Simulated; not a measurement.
# TlHgH3CaNi, a composed functional: a self-consistent calculation at fixed positions

Program: an electronic-structure code (development build), plane waves with its own PAW datasets. The cell is a stack of two films. It was generated, and needn't be a real material.

## Input

Lengths are in Å, energies in eV and positions fractional. Keys for the starting density, mixing and convergence are left out.

```yaml
crystal:
  lattice:
    - [3.594493, -0.076197, -0.03794]
    - [-0.076197, 3.59865, 0.051102]
    - [-0.08182, 0.110205, 7.904948]
  atoms:
    - { symbol: Tl, position: [0.301011, 0.552452, 0.374256] }
    - { symbol: Hg, position: [0.81332, 0.035112, 0.116589] }
    - { symbol: H, position: [0.403681, 0.4035, 0.841496] }
    - { symbol: H, position: [0.938093, 0.382939, 0.62143] }
    - { symbol: H, position: [0.432135, 0.878671, 0.620097] }
    - { symbol: Ca, position: [0.929475, 0.887184, 0.836337] }
    - { symbol: Ni, position: [0.433949, 0.371679, 0.628564], spin: 2.0 }
kpoints:
  mp_grid: { grid: [5, 5, 3], shift: [0.0, 0.0, 0.5] }
magnetization:
  spin_polarized: true
scf:
  occupations: { method: gaussian, width: 0.0334 }
hamiltonian:
  pseudopotentials: { kind: paw }
  xc: { exchange: b88, correlation: none }
basis:
  ecutwfc: 420
```

## Result

- Free energy: -32727.4590 eV per cell, -4675.3513 eV per atom (its zero depends on the PAW datasets)
- Energy extrapolated to zero smearing: -32727.4580 eV per cell
- Valence electrons: 64
- k-points at the start of the run: 38
- Spin: collinear
- Total spin moment of the cell: about 0.3 μB

Electrons near each atom are the smooth valence density's integral over a sphere (radii in Å: Tl 1.40, Hg 1.40, H 0.66, Ca 1.40, Ni 1.38). The spheres may overlap, only waves up to 11 Å⁻¹ are summed, and the values aren't ionic charges. The spin moments are the program's own, from other spheres that don't overlap.

| Atom | Electrons | Spin moment, μB |
|---|---|---|
| Tl 1 | 11.53 | 0.00 |
| Hg 2 | 18.72 | 0.00 |
| H 3 | 0.68 | 0.00 |
| H 4 | 0.68 | 0.01 |
| H 5 | 0.68 | 0.01 |
| Ca 6 | 8.73 | 0.01 |
| Ni 7 | 18.20 | 0.12 |

Long-wave Fourier components of the smooth valence density, as its integral over the cell times exp(-iG·r), in electrons:

| h k l | d, Å | Re | Im |
|---|---|---|---|
| 0 0 1 | 7.901 | -2.56 | 1.51 |
| 0 0 2 | 3.951 | -2.61 | -16.3 |
| 0 1 0 | 3.595 | 0.15 | -7.39 |
| 1 0 0 | 3.591 | -5.39 | 1.68 |
| 0 1 1 | 3.307 | 27.9 | -2.42 |
| 1 0 -1 | 3.295 | 11.6 | 26.4 |
| 1 0 1 | 3.245 | 22.3 | 12.1 |
| 0 1 -1 | 3.239 | 19.1 | 12.3 |
| 0 1 2 | 2.696 | -16.1 | -6.29 |
| 1 0 -2 | 2.684 | -10.3 | -8.38 |
| 0 0 3 | 2.634 | 2.53 | -3.47 |
| 1 0 2 | 2.631 | 8.09 | 9.57 |
| 0 1 -2 | 2.623 | 16.0 | 3.29 |
| 1 -1 0 | 2.596 | 17.8 | 10.8 |

This state isn't known to be the ground state.
